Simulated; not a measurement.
# Ti4S7Li4, PBE +U: a self-consistent calculation at fixed positions

Program: an electronic-structure code (development build), plane waves with its own PAW datasets. The cell is a crystal's, with a point defect. It was generated, and needn't be a real material.

## Input

Lengths are in Å, energies in eV and positions fractional. Keys for the starting density, mixing and convergence are left out.

```yaml
crystal:
  lattice:
    - [3.467785, -0.086793, -5.792082]
    - [-3.45163, 6.043426, 0.099556]
    - [3.428979, 0.083042, 5.768876]
  atoms:
    - { symbol: Ti, position: [0.011723, 0.028178, 0.033875], spin: 1.0 }
    - { symbol: Ti, position: [0.987874, 0.50438, 0.999151], spin: -1.0 }
    - { symbol: Ti, position: [0.492667, 0.007492, 0.490254], spin: 1.0 }
    - { symbol: Ti, position: [0.491999, 0.494167, 0.51003], spin: -1.0 }
    - { symbol: S, position: [0.051501, 0.335861, 0.296984] }
    - { symbol: S, position: [0.052922, 0.826706, 0.307528] }
    - { symbol: S, position: [0.564673, 0.337535, 0.813694] }
    - { symbol: S, position: [0.472236, 0.175464, 0.236856] }
    - { symbol: S, position: [0.467732, 0.675506, 0.215321] }
    - { symbol: S, position: [0.94964, 0.174449, 0.703533] }
    - { symbol: S, position: [0.960629, 0.68346, 0.711136] }
    - { symbol: Li, position: [0.253211, 0.002063, 0.749821] }
    - { symbol: Li, position: [0.257706, 0.510628, 0.761947] }
    - { symbol: Li, position: [0.745831, 0.992138, 0.250926] }
    - { symbol: Li, position: [0.766859, 0.511122, 0.256131] }
kpoints:
  mp_grid: { grid: [4, 3, 4], shift: [0.0, 0.0, 0.0] }
magnetization:
  spin_polarized: true
scf:
  occupations: { method: fermi_dirac }
hamiltonian:
  pseudopotentials: { kind: paw }
  xc: pbe
  hubbard:
    sites: [{ species: Ti, l: d, u_eff: 4.75 }]
    projectors: all-electron-ortho-atomic
total_charge: -1
basis:
  ecutwfc: 420
```

## Result

- Free energy: -17127.0686 eV per cell, -1141.8046 eV per atom (its zero depends on the PAW datasets)
- Energy extrapolated to zero smearing: -17127.0646 eV per cell
- Valence electrons: 103
- k-points at the start of the run: 26
- Spin: collinear
- Total spin moment of the cell: about 1.0 μB

Electrons near each atom are the smooth valence density's integral over a sphere (radii in Å: Ti 1.40, S 1.32, Li 1.40). The spheres may overlap, only waves up to 11 Å⁻¹ are summed, and the values aren't ionic charges. The spin moments are the program's own, from other spheres that don't overlap.

| Atom | Electrons | Spin moment, μB |
|---|---|---|
| Ti 1 | 11.05 | 1.34 |
| Ti 2 | 11.09 | -0.77 |
| Ti 3 | 11.13 | 0.98 |
| Ti 4 | 11.08 | -1.30 |
| S 5 | 5.70 | 0.01 |
| S 6 | 5.63 | -0.01 |
| S 7 | 5.67 | 0.01 |
| S 8 | 5.67 | -0.03 |
| S 9 | 5.55 | 0.01 |
| S 10 | 5.56 | -0.01 |
| S 11 | 5.54 | 0.01 |
| Li 12 | 3.00 | 0.01 |
| Li 13 | 2.95 | 0.00 |
| Li 14 | 3.06 | 0.01 |
| Li 15 | 3.21 | 0.00 |

Long-wave Fourier components of the smooth valence density, as its integral over the cell times exp(-iG·r), in electrons:

| h k l | d, Å | Re | Im |
|---|---|---|---|
| 0 1 0 | 6.040 | -2.74 | -6.01 |
| 1 0 -1 | 5.779 | 31.1 | -1.86 |
| 1 -1 0 | 5.364 | 0.23 | -5.55 |
| 0 0 1 | 5.335 | -2.49 | -6.90 |
| 1 0 0 | 5.297 | 4.41 | -1.24 |
| 0 1 -1 | 5.276 | -5.09 | 3.42 |
| 1 -1 -1 | 4.238 | -3.74 | -0.05 |
| 1 1 -1 | 4.116 | 3.65 | -6.32 |
| 1 -1 1 | 3.448 | 3.40 | 0.00 |
| 1 -2 0 | 3.358 | -3.10 | -0.37 |
| 0 1 1 | 3.349 | 1.01 | -5.18 |
| 1 1 0 | 3.309 | 2.36 | 0.63 |
| 0 2 -1 | 3.305 | -1.26 | -3.27 |
| 2 -1 -1 | 3.271 | 3.40 | 1.17 |

This state isn't known to be the ground state.
